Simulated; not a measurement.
# WSr2O6Co, r2SCAN with spin-orbit coupling: a self-consistent calculation at fixed positions

Program: an electronic-structure code (development build), plane waves with its own PAW datasets. The cell is strained, with displaced atoms. It was generated, and needn't be a real material.

## Input

Lengths are in Å, energies in eV and positions fractional. Keys for the starting density, mixing and convergence are left out.

```yaml
crystal:
  lattice:
    - [-0.015559, 3.914623, 3.926555]
    - [3.857703, 0.012193, 3.898802]
    - [3.895426, 3.924593, -0.025529]
  atoms:
    - { symbol: W, position: [0.017533, 0.001589, 0.987837] }
    - { symbol: Sr, position: [0.273221, 0.259882, 0.222216] }
    - { symbol: Sr, position: [0.771913, 0.725596, 0.730954] }
    - { symbol: O, position: [0.733659, 0.260173, 0.256847] }
    - { symbol: O, position: [0.253323, 0.757415, 0.263326] }
    - { symbol: O, position: [0.251099, 0.770948, 0.753765] }
    - { symbol: O, position: [0.766472, 0.271635, 0.737222] }
    - { symbol: O, position: [0.222547, 0.284323, 0.741549] }
    - { symbol: O, position: [0.755599, 0.753166, 0.239247] }
    - { symbol: Co, position: [0.480716, 0.484294, 0.524313] }
kpoints:
  mp_grid: { grid: [4, 4, 4], shift: [0.0, 0.5, 0.5] }
magnetization:
  noncollinear: true
  spin_orbit: true
scf:
  occupations: { method: fermi_dirac }
hamiltonian:
  pseudopotentials: { kind: paw_fr }
  xc: r2scan
basis:
  ecutwfc: 500
```

## Result

- Free energy: -26024.6947 eV per cell, -2602.4695 eV per atom (its zero depends on the PAW datasets)
- Energy extrapolated to zero smearing: -26024.6208 eV per cell
- Valence electrons: 87
- k-points at the start of the run: 32
- Spin: spinor wavefunctions, with every site's spin moment under 0.01 μB

Electrons near each atom are the smooth valence density's integral over a sphere (radii in Å: W 1.40, Sr 1.40, O 0.95, Co 1.39). The spheres may overlap, only waves up to 11 Å⁻¹ are summed, and the values aren't ionic charges.

| Atom | Electrons |
|---|---|
| W 1 | 13.35 |
| Sr 2 | 8.04 |
| Sr 3 | 8.08 |
| O 4 | 5.74 |
| O 5 | 5.76 |
| O 6 | 5.86 |
| O 7 | 5.78 |
| O 8 | 5.85 |
| O 9 | 5.72 |
| Co 10 | 17.58 |

Long-wave Fourier components of the smooth valence density, as the integral over the cell of the density times exp(-iG·r), in electrons:

| h k l | d, Å | Re | Im |
|---|---|---|---|
| 0 0 1 | 4.540 | -4.96 | 2.93 |
| 1 0 0 | 4.525 | -3.59 | -2.67 |
| 1 1 1 | 4.501 | -2.54 | -1.46 |
| 0 1 0 | 4.482 | -7.12 | -1.48 |
| 1 1 0 | 3.925 | 20.7 | 1.54 |
| 1 0 1 | 3.913 | 21.0 | 1.32 |
| 0 1 1 | 3.884 | 21.4 | -2.67 |
| 1 0 -1 | 2.780 | 17.4 | -1.66 |
| 2 1 1 | 2.772 | 18.1 | 1.37 |
| 0 1 -1 | 2.771 | 17.9 | 3.34 |
| 1 1 2 | 2.765 | 18.2 | 3.80 |
| 1 -1 0 | 2.749 | 17.7 | -1.88 |
| 1 2 1 | 2.742 | 17.7 | 2.79 |
| 1 1 -1 | 2.374 | -7.97 | -4.62 |

A later search on this cell and these settings reached a state 70 meV per atom lower, so the state above isn't the ground state.
